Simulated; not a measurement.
# C2Cl2O4Pb2, r2SCAN: a self-consistent calculation at fixed positions

Program: an electronic-structure code (development build), plane waves with its own PAW datasets. The cell is strained, with displaced atoms. It was generated, and needn't be a real material.

## Input

Lengths are in Å, energies in eV and positions fractional. Keys for the starting density, mixing and convergence are left out.

```yaml
crystal:
  lattice:
    - [2.929248, 2.984609, 0.120525]
    - [2.837979, -2.892257, -0.139665]
    - [0.864192, -0.402406, -9.659655]
  atoms:
    - { symbol: C, position: [0.624988, 0.354287, 0.501026] }
    - { symbol: C, position: [0.38619, 0.632923, 0.496571] }
    - { symbol: Cl, position: [0.273768, 0.272659, 0.878618] }
    - { symbol: Cl, position: [0.728258, 0.726011, 0.121192] }
    - { symbol: O, position: [0.788891, 0.334531, 0.60772] }
    - { symbol: O, position: [0.68294, 0.200986, 0.388651] }
    - { symbol: O, position: [0.200577, 0.685363, 0.381571] }
    - { symbol: O, position: [0.325278, 0.787787, 0.606515] }
    - { symbol: Pb, position: [0.772409, 0.781465, 0.781542] }
    - { symbol: Pb, position: [0.227135, 0.228798, 0.222435] }
kpoints:
  mp_grid: { grid: [4, 5, 2], shift: [0.5, 0.5, 0.0] }
magnetization:
  spin_polarized: false
scf:
  occupations: { method: fermi_dirac }
  lower_state_search: "off"
hamiltonian:
  pseudopotentials: { kind: paw }
  xc: r2scan
basis:
  ecutwfc: 500
```

## Result

- Free energy: -28788.3365 eV per cell, -2878.8336 eV per atom (its zero depends on the PAW datasets)
- Energy extrapolated to zero smearing: -28788.3365 eV per cell
- Valence electrons: 74
- k-points at the start of the run: 20
- Spin: not polarised

Electrons near each atom are the smooth valence density's integral over a sphere (radii in Å: C 1.06, Cl 1.28, O 0.95, Pb 1.40). The spheres may overlap, only waves up to 11 Å⁻¹ are summed, and the values aren't ionic charges.

| Atom | Electrons |
|---|---|
| C 1 | 5.36 |
| C 2 | 4.95 |
| Cl 3 | 6.21 |
| Cl 4 | 6.22 |
| O 5 | 6.00 |
| O 6 | 5.84 |
| O 7 | 5.82 |
| O 8 | 5.85 |
| Pb 9 | 11.71 |
| Pb 10 | 11.74 |

Long-wave Fourier components of the smooth valence density, as its integral over the cell times exp(-iG·r), in electrons:

| h k l | d, Å | Re | Im |
|---|---|---|---|
| 0 0 1 | 9.629 | -11.1 | -0.59 |
| 0 0 2 | 4.814 | -9.17 | 0.73 |
| 1 0 0 | 4.183 | -4.33 | 0.35 |
| 0 1 0 | 4.021 | -3.63 | 0.13 |
| 0 1 1 | 3.889 | -7.30 | 0.27 |
| 1 0 1 | 3.846 | -7.37 | -0.60 |
| 1 0 -1 | 3.827 | 16.5 | 0.23 |
| 0 1 -1 | 3.554 | 15.0 | 0.05 |
| 0 1 2 | 3.298 | -3.06 | 0.94 |
| 0 0 3 | 3.210 | -8.56 | 0.87 |
| 1 0 2 | 3.168 | -3.23 | 1.11 |
| 1 0 -2 | 3.147 | -8.18 | 0.23 |
| 1 -1 0 | 2.929 | 4.22 | 0.13 |
| 0 1 -2 | 2.911 | -6.82 | -1.08 |

This state isn't known to be the ground state.
